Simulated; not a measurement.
# DyIn2Ge2, PBE: a self-consistent calculation at fixed positions

Program: an electronic-structure code (development build), plane waves with its own PAW datasets. The cell is a known structure type with other elements put in, then strained and with its atoms displaced. It was generated, and needn't be a real material.

## Input

Lengths are in Å, energies in eV and positions fractional. Keys for the starting density, mixing and convergence are left out.

```yaml
crystal:
  lattice:
    - [4.658811, 0.014067, -0.020623]
    - [-2.317223, 4.007799, -0.008274]
    - [-0.032414, -0.033731, 7.264931]
  atoms:
    - { symbol: Dy, position: [0.976826, 0.989854, 0.991022] }
    - { symbol: In, position: [0.341845, 0.654388, 0.644567] }
    - { symbol: In, position: [0.688085, 0.328709, 0.34505] }
    - { symbol: Ge, position: [0.317417, 0.632316, 0.23729] }
    - { symbol: Ge, position: [0.695585, 0.337078, 0.735033] }
kpoints:
  mp_grid: { grid: [5, 5, 3], shift: [0.0, 0.0, 0.5] }
magnetization:
  spin_polarized: false
scf:
  occupations: { method: fermi_dirac }
  lower_state_search: "off"
hamiltonian:
  pseudopotentials: { kind: paw }
  xc: pbe
basis:
  ecutwfc: 420
```

## Result

- Free energy: -30388.8903 eV per cell, -6077.7781 eV per atom (its zero depends on the PAW datasets)
- Energy extrapolated to zero smearing: -30388.4700 eV per cell
- Valence electrons: 74
- k-points at the start of the run: 38
- Spin: not polarised

Electrons near each atom are the smooth valence density's integral over a sphere (radii in Å: Dy 1.40, In 1.40, Ge 1.40). The spheres may overlap, only waves up to 11 Å⁻¹ are summed, and the values aren't ionic charges.

| Atom | Electrons |
|---|---|
| Dy 1 | 17.81 |
| In 2 | 11.44 |
| In 3 | 11.43 |
| Ge 4 | 12.86 |
| Ge 5 | 12.89 |

Long-wave Fourier components of the smooth valence density, as its integral over the cell times exp(-iG·r), in electrons:

| h k l | d, Å | Re | Im |
|---|---|---|---|
| 0 0 1 | 7.264 | 4.19 | 0.55 |
| 1 0 0 | 4.040 | -2.16 | 3.35 |
| 1 -1 0 | 4.019 | -6.05 | 4.24 |
| 0 1 0 | 4.015 | -8.10 | -0.86 |
| 0 0 2 | 3.632 | -12.2 | -2.44 |
| 1 0 -1 | 3.549 | 26.0 | -0.29 |
| 0 1 -1 | 3.528 | 14.3 | 0.30 |
| 1 -1 -1 | 3.521 | 13.2 | 1.33 |
| 1 0 1 | 3.512 | 11.0 | 0.89 |
| 1 -1 1 | 3.512 | 25.3 | 1.80 |
| 0 1 1 | 3.500 | 23.9 | 4.19 |
| 1 0 -2 | 2.718 | 31.6 | -3.19 |
| 0 1 -2 | 2.706 | 13.9 | -1.33 |
| 1 -1 -2 | 2.699 | 12.1 | -1.41 |

This state isn't known to be the ground state.
